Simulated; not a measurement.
# Dy2Cs2Cd2Se6Zn, PBE: a self-consistent calculation at fixed positions

Program: an electronic-structure code (development build), plane waves with its own PAW datasets. The cell is a crystal's, with a point defect. It was generated, and needn't be a real material.

## Input

Lengths are in Å, energies in eV and positions fractional. Keys for the starting density, mixing and convergence are left out.

```yaml
crystal:
  lattice:
    - [4.294171, 0.020812, -0.0103]
    - [2.108259, -7.814926, -0.006924]
    - [0.02691, -0.002485, -11.063054]
  atoms:
    - { symbol: Dy, position: [0.957383, 0.996024, 0.003943] }
    - { symbol: Dy, position: [0.015961, 0.989077, 0.497583] }
    - { symbol: Cs, position: [0.803508, 0.511407, 0.744662] }
    - { symbol: Cs, position: [0.262935, 0.487076, 0.257519] }
    - { symbol: Cd, position: [0.433324, 0.079854, 0.743113] }
    - { symbol: Cd, position: [0.524934, 0.909237, 0.256382] }
    - { symbol: Se, position: [0.385737, 0.225005, 0.947689] }
    - { symbol: Se, position: [0.688121, 0.734369, 0.461554] }
    - { symbol: Se, position: [0.60615, 0.765931, 0.03261] }
    - { symbol: Se, position: [0.370217, 0.256634, 0.551792] }
    - { symbol: Se, position: [0.071788, 0.858357, 0.764171] }
    - { symbol: Se, position: [0.938161, 0.129921, 0.249674] }
    - { symbol: Zn, position: [0.351933, 0.124973, 0.120997] }
kpoints:
  mp_grid: { grid: [4, 3, 2], shift: [0.0, 0.5, 0.0] }
magnetization:
  spin_polarized: false
scf:
  occupations: { method: fermi_dirac }
  lower_state_search: "off"
hamiltonian:
  pseudopotentials: { kind: paw }
  xc: pbe
basis:
  ecutwfc: 420
```

## Result

- Free energy: -85199.1957 eV per cell, -6553.7843 eV per atom (its zero depends on the PAW datasets)
- Energy extrapolated to zero smearing: -85198.3869 eV per cell
- Valence electrons: 206
- k-points at the start of the run: 14
- Spin: not polarised

Electrons near each atom are the smooth valence density's integral over a sphere (radii in Å: Dy 1.40, Cs 1.40, Cd 1.40, Se 1.40, Zn 1.40). The spheres may overlap, only waves up to 11 Å⁻¹ are summed, and the values aren't ionic charges.

| Atom | Electrons |
|---|---|
| Dy 1 | 18.10 |
| Dy 2 | 17.84 |
| Cs 3 | 6.71 |
| Cs 4 | 6.71 |
| Cd 5 | 18.84 |
| Cd 6 | 18.93 |
| Se 7 | 15.40 |
| Se 8 | 15.03 |
| Se 9 | 15.08 |
| Se 10 | 15.04 |
| Se 11 | 15.06 |
| Se 12 | 15.20 |
| Zn 13 | 12.16 |

Long-wave Fourier components of the smooth valence density, as its integral over the cell times exp(-iG·r), in electrons:

| h k l | d, Å | Re | Im |
|---|---|---|---|
| 0 0 1 | 11.063 | 7.59 | -5.63 |
| 0 1 0 | 7.825 | 83.2 | -4.30 |
| 0 1 1 | 6.390 | 17.3 | -10.6 |
| 0 1 -1 | 6.387 | 5.39 | 0.63 |
| 0 0 2 | 5.532 | 7.38 | -7.43 |
| 0 1 2 | 4.518 | -13.1 | -3.21 |
| 0 1 -2 | 4.516 | 9.41 | 8.33 |
| 1 0 0 | 4.151 | -15.1 | -8.23 |
| 1 1 0 | 4.131 | -28.1 | 0.17 |
| 0 2 0 | 3.913 | 0.57 | -8.66 |
| 1 0 1 | 3.893 | 6.91 | 0.23 |
| 1 0 -1 | 3.881 | -23.1 | -6.55 |
| 1 1 1 | 3.876 | -22.6 | 1.65 |
| 1 1 -1 | 3.864 | 15.4 | -1.08 |

This state isn't known to be the ground state.
